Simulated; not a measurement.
# H8Cr2Tl2, PBE: a self-consistent calculation at fixed positions

Program: an electronic-structure code (development build), plane waves with its own PAW datasets. The cell is a known structure type with other elements put in, then strained and with its atoms displaced. It was generated, and needn't be a real material.

## Input

Lengths are in Å, energies in eV and positions fractional. Keys for the starting density, mixing and convergence are left out.

```yaml
crystal:
  lattice:
    - [-7.548542, 0.147751, 0.091747]
    - [0.023149, -3.158036, 3.170857]
    - [-0.09843, 3.086703, 3.099321]
  atoms:
    - { symbol: H, position: [0.7438, 0.210028, 0.739526] }
    - { symbol: H, position: [0.243455, 0.723669, 0.170548] }
    - { symbol: Cr, position: [0.986926, 0.997128, 0.981055] }
    - { symbol: Cr, position: [0.50907, 0.049691, 0.003366] }
    - { symbol: Tl, position: [0.745027, 0.038953, 0.487639] }
    - { symbol: Tl, position: [0.248357, 0.485517, 0.02547] }
    - { symbol: H, position: [0.889377, 0.872324, 0.43167] }
    - { symbol: H, position: [0.077555, 0.461697, 0.835993] }
    - { symbol: H, position: [0.578486, 0.820217, 0.472269] }
    - { symbol: H, position: [0.397762, 0.466921, 0.871397] }
    - { symbol: H, position: [0.750101, 0.225269, 0.214829] }
    - { symbol: H, position: [0.239144, 0.252923, 0.248582] }
kpoints:
  mp_grid: { grid: [3, 4, 4], shift: [0.0, 0.0, 0.0] }
magnetization:
  spin_polarized: false
scf:
  occupations: { method: fermi_dirac }
  lower_state_search: "off"
hamiltonian:
  pseudopotentials: { kind: paw }
  xc: pbe
basis:
  ecutwfc: 420
```

## Result

- Free energy: -29742.7440 eV per cell, -2478.5620 eV per atom (its zero depends on the PAW datasets)
- Energy extrapolated to zero smearing: -29742.4956 eV per cell
- Valence electrons: 62
- k-points at the start of the run: 26
- Spin: not polarised

Electrons near each atom are the smooth valence density's integral over a sphere (radii in Å: H 0.66, Cr 1.40, Tl 1.40). The spheres may overlap, only waves up to 11 Å⁻¹ are summed, and the values aren't ionic charges.

| Atom | Electrons |
|---|---|
| H 1 | 0.93 |
| H 2 | 1.08 |
| Cr 3 | 12.89 |
| Cr 4 | 12.93 |
| Tl 5 | 12.71 |
| Tl 6 | 12.86 |
| H 7 | 0.94 |
| H 8 | 0.73 |
| H 9 | 0.70 |
| H 10 | 1.01 |
| H 11 | 0.82 |
| H 12 | 0.84 |

Long-wave Fourier components of the smooth valence density, as its integral over the cell times exp(-iG·r), in electrons:

| h k l | d, Å | Re | Im |
|---|---|---|---|
| 1 0 0 | 7.543 | -0.23 | 1.84 |
| 0 1 0 | 4.475 | 21.5 | -7.15 |
| 0 0 1 | 4.371 | 22.4 | -1.82 |
| 1 -1 0 | 3.867 | -1.87 | 16.8 |
| 1 0 1 | 3.858 | -1.02 | -15.7 |
| 1 1 0 | 3.831 | 2.29 | 23.4 |
| 2 0 0 | 3.771 | 2.35 | -0.20 |
| 1 0 -1 | 3.710 | 1.64 | -17.9 |
| 0 1 1 | 3.134 | 3.33 | -2.40 |
| 0 1 -1 | 3.120 | 3.03 | -3.16 |
| 1 -1 1 | 2.924 | 2.71 | -0.70 |
| 2 0 1 | 2.921 | 17.5 | 4.80 |
| 1 1 1 | 2.920 | 0.56 | 5.75 |
| 2 -1 0 | 2.899 | 17.9 | -0.67 |

This state isn't known to be the ground state.
